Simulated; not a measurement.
# GeAg2S4Sr, r2SCAN: a self-consistent calculation at fixed positions

Program: an electronic-structure code (development build), plane waves with its own PAW datasets. The cell is a known structure type with other elements put in, at an estimated volume. It was generated, and needn't be a real material.

## Input

Lengths are in Å, energies in eV and positions fractional. Keys for the starting density, mixing and convergence are left out.

```yaml
crystal:
  lattice:
    - [-3.376812, 3.376812, 3.964836]
    - [3.376812, -3.376812, 3.964836]
    - [3.376812, 3.376812, -3.964836]
  atoms:
    - { symbol: Ge, position: [0.5, 0.5, 0.0] }
    - { symbol: Ag, position: [0.75, 0.25, 0.5] }
    - { symbol: Ag, position: [0.25, 0.75, 0.5] }
    - { symbol: S, position: [0.5323, 0.5323, 0.3766] }
    - { symbol: S, position: [0.4677, 0.8443, 0.0] }
    - { symbol: S, position: [0.1557, 0.1557, 0.6234] }
    - { symbol: S, position: [0.8443, 0.4677, 0.0] }
    - { symbol: Sr, position: [0.0, 0.0, 0.0] }
kpoints:
  mp_grid: { grid: [4, 4, 4], shift: [0.0, 0.0, 0.0] }
magnetization:
  spin_polarized: false
scf:
  occupations: { method: cold, width: 0.0254 }
  lower_state_search: "off"
hamiltonian:
  pseudopotentials: { kind: paw }
  xc: r2scan
basis:
  ecutwfc: 500
```

## Result

- Free energy: -26696.1745 eV per cell, -3337.0218 eV per atom (its zero depends on the PAW datasets)
- Energy extrapolated to zero smearing: -26696.1745 eV per cell
- Valence electrons: 86
- k-points at the start of the run: 13
- Spin: not polarised

Electrons near each atom are the smooth valence density's integral over a sphere (radii in Å: Ge 1.40, Ag 1.40, S 1.32, Sr 1.40). The spheres may overlap, only waves up to 11 Å⁻¹ are summed, and the values aren't ionic charges.

| Atom | Electrons |
|---|---|
| Ge 1 | 13.53 |
| Ag 2 | 18.04 |
| Ag 3 | 18.04 |
| S 4 | 5.46 |
| S 5 | 5.46 |
| S 6 | 5.46 |
| S 7 | 5.46 |
| Sr 8 | 7.91 |

Long-wave Fourier components of the smooth valence density, as its integral over the cell times exp(-iG·r), in electrons:

| h k l | d, Å | Re | Im |
|---|---|---|---|
| 0 1 0 | 5.142 | -8.64 | 0.00 |
| 0 1 -1 | 5.142 | -8.64 | 0.00 |
| 1 0 0 | 5.142 | -8.64 | 0.00 |
| 1 0 -1 | 5.142 | -8.64 | 0.00 |
| 1 -1 0 | 4.776 | -10.9 | 0.00 |
| 0 0 1 | 4.776 | -10.9 | 0.00 |
| 1 1 -1 | 3.965 | -18.5 | 0.00 |
| 1 -1 -1 | 3.377 | 33.7 | 0.00 |
| 1 -1 1 | 3.377 | 33.7 | 0.00 |
| 0 2 -1 | 3.050 | 39.3 | 8.65 |
| 1 1 0 | 3.050 | 39.3 | -8.65 |
| 1 1 -2 | 3.050 | 39.3 | -8.65 |
| 2 0 -1 | 3.050 | 39.3 | 8.65 |
| 0 1 1 | 2.822 | -3.54 | 5.21 |

This state isn't known to be the ground state.
